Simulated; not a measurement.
# Zn4Pd2O8, r2SCAN: a self-consistent calculation at fixed positions

Program: an electronic-structure code (development build), plane waves with its own PAW datasets. The cell matches entry 1541397 of the Crystallography Open Database, at 0.972 times its volume per atom.

## Input

Lengths are in Å, energies in eV and positions fractional. Keys for the starting density, mixing and convergence are left out.

```yaml
crystal:
  lattice:
    - [0.0, 4.21388447, 4.21388447]
    - [4.21388447, 0.0, 4.21388447]
    - [4.21388447, 4.21388447, 0.0]
  atoms:
    - { symbol: Zn, position: [0.5, 0.5, 0.5] }
    - { symbol: Zn, position: [0.0, 0.5, 0.5] }
    - { symbol: Zn, position: [0.5, 0.5, 0.0] }
    - { symbol: Zn, position: [0.5, 0.0, 0.5] }
    - { symbol: Pd, position: [0.875, 0.875, 0.875] }
    - { symbol: Pd, position: [0.125, 0.125, 0.125] }
    - { symbol: O, position: [0.25, 0.25, 0.25] }
    - { symbol: O, position: [0.25, 0.75, 0.75] }
    - { symbol: O, position: [0.25, 0.25, 0.75] }
    - { symbol: O, position: [0.75, 0.25, 0.75] }
    - { symbol: O, position: [0.75, 0.25, 0.25] }
    - { symbol: O, position: [0.75, 0.75, 0.75] }
    - { symbol: O, position: [0.25, 0.75, 0.25] }
    - { symbol: O, position: [0.75, 0.75, 0.25] }
kpoints:
  mp_grid: { grid: [4, 4, 4], shift: [0.0, 0.0, 0.0] }
magnetization:
  spin_polarized: false
scf:
  occupations: { method: fermi_dirac }
  lower_state_search: "off"
hamiltonian:
  pseudopotentials: { kind: paw }
  xc: r2scan
basis:
  ecutwfc: 500
```

## Result

- Free energy: -31810.8043 eV per cell, -2272.2003 eV per atom (its zero depends on the PAW datasets)
- Energy extrapolated to zero smearing: -31810.7082 eV per cell
- Valence electrons: 132
- k-points at the start of the run: 8
- Spin: not polarised

Electrons near each atom are the smooth valence density's integral over a sphere (radii in Å: Zn 1.40, Pd 1.40, O 0.95). The spheres may overlap, only waves up to 11 Å⁻¹ are summed, and the values aren't ionic charges.

| Atom | Electrons |
|---|---|
| Zn 1 | 11.54 |
| Zn 2 | 11.54 |
| Zn 3 | 11.54 |
| Zn 4 | 11.54 |
| Pd 5 | 18.41 |
| Pd 6 | 18.41 |
| O 7 | 5.74 |
| O 8 | 5.74 |
| O 9 | 5.74 |
| O 10 | 5.74 |
| O 11 | 5.74 |
| O 12 | 5.74 |
| O 13 | 5.74 |
| O 14 | 5.74 |

Long-wave Fourier components of the smooth valence density, as its integral over the cell times exp(-iG·r), in electrons:

| h k l | d, Å | Re | Im |
|---|---|---|---|
| 0 0 1 | 4.866 | 0.58 | 0.00 |
| 0 1 0 | 4.866 | 0.58 | 0.00 |
| 1 0 0 | 4.866 | 0.58 | 0.00 |
| 1 1 1 | 4.866 | -0.58 | 0.00 |
| 0 1 -1 | 2.980 | 22.6 | 0.00 |
| 1 0 -1 | 2.980 | 22.6 | 0.00 |
| 1 1 2 | 2.980 | -22.6 | 0.00 |
| 1 2 1 | 2.980 | -22.6 | 0.00 |
| 1 -1 0 | 2.980 | 22.6 | 0.00 |
| 2 1 1 | 2.980 | -22.6 | 0.00 |
| 0 1 2 | 2.541 | -29.4 | 0.00 |
| 0 2 1 | 2.541 | -29.4 | 0.00 |
| 1 0 2 | 2.541 | -29.4 | 0.00 |
| 1 1 -1 | 2.541 | 29.4 | 0.00 |

This state isn't known to be the ground state.
